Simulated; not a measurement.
# Er4P8Cu4, PBE: a self-consistent calculation at fixed positions

Program: an electronic-structure code (development build), plane waves with its own PAW datasets. The cell matches entry 1531905 of the Crystallography Open Database, at 0.996 times its volume per atom.

## Input

Lengths are in Å, energies in eV and positions fractional. Keys for the starting density, mixing and convergence are left out.

```yaml
crystal:
  lattice:
    - [3.731867, 0.0, 0.0]
    - [0.0, 19.212576, 0.0]
    - [-0.005852, 0.0, 3.72288]
  atoms:
    - { symbol: Er, position: [0.2305, 0.11717, 0.7509] }
    - { symbol: Er, position: [0.2695, 0.61717, 0.7491] }
    - { symbol: Er, position: [0.7695, 0.88283, 0.2491] }
    - { symbol: Er, position: [0.7305, 0.38283, 0.2509] }
    - { symbol: P, position: [0.289, 0.9989, 0.245] }
    - { symbol: P, position: [0.211, 0.4989, 0.255] }
    - { symbol: P, position: [0.711, 0.0011, 0.755] }
    - { symbol: P, position: [0.789, 0.5011, 0.745] }
    - { symbol: Cu, position: [0.2301, 0.2514, 0.2512] }
    - { symbol: Cu, position: [0.2699, 0.7514, 0.2488] }
    - { symbol: Cu, position: [0.7699, 0.7486, 0.7488] }
    - { symbol: Cu, position: [0.7301, 0.2486, 0.7512] }
    - { symbol: P, position: [0.2309, 0.3302, 0.7522] }
    - { symbol: P, position: [0.2691, 0.8302, 0.7478] }
    - { symbol: P, position: [0.7691, 0.6698, 0.2478] }
    - { symbol: P, position: [0.7309, 0.1698, 0.2522] }
kpoints:
  mp_grid: { grid: [5, 1, 5], shift: [0.0, 0.5, 0.0] }
magnetization:
  spin_polarized: false
scf:
  occupations: { method: gaussian, width: 0.1555 }
  lower_state_search: "off"
hamiltonian:
  pseudopotentials: { kind: paw }
  xc: pbe
basis:
  ecutwfc: 420
```

## Result

- Free energy: -80902.5535 eV per cell, -5056.4096 eV per atom (its zero depends on the PAW datasets)
- Energy extrapolated to zero smearing: -80902.0564 eV per cell
- Valence electrons: 204
- k-points at the start of the run: 13
- Spin: not polarised

Electrons near each atom are the smooth valence density's integral over a sphere (radii in Å: Er 1.40, P 1.39, Cu 1.40). The spheres may overlap, only waves up to 11 Å⁻¹ are summed, and the values aren't ionic charges.

| Atom | Electrons |
|---|---|
| Er 1 | 20.15 |
| Er 2 | 20.15 |
| Er 3 | 20.15 |
| Er 4 | 20.15 |
| P 5 | 4.52 |
| P 6 | 4.52 |
| P 7 | 4.52 |
| P 8 | 4.52 |
| Cu 9 | 18.92 |
| Cu 10 | 18.92 |
| Cu 11 | 18.92 |
| Cu 12 | 18.92 |
| P 13 | 4.72 |
| P 14 | 4.72 |
| P 15 | 4.72 |
| P 16 | 4.72 |

Long-wave Fourier components of the smooth valence density, as its integral over the cell times exp(-iG·r), in electrons:

| h k l | d, Å | Re | Im |
|---|---|---|---|
| 0 2 0 | 9.606 | -57.1 | 0.00 |
| 0 4 0 | 4.803 | 3.53 | 0.00 |
| 1 1 0 | 3.663 | 2.80 | 0.00 |
| 1 -1 0 | 3.663 | 2.80 | 0.00 |
| 0 1 1 | 3.655 | 0.53 | 0.00 |
| 0 1 -1 | 3.655 | 0.53 | 0.00 |
| 1 2 0 | 3.479 | -53.5 | 0.00 |
| 1 -2 0 | 3.479 | 53.5 | 0.00 |
| 0 2 1 | 3.471 | 56.3 | 0.00 |
| 0 2 -1 | 3.471 | -56.3 | 0.00 |
| 1 3 0 | 3.224 | -5.20 | 0.00 |
| 1 -3 0 | 3.224 | -5.20 | 0.00 |
| 0 3 1 | 3.219 | 0.16 | 0.00 |
| 0 3 -1 | 3.219 | 0.16 | 0.00 |

This state isn't known to be the ground state.
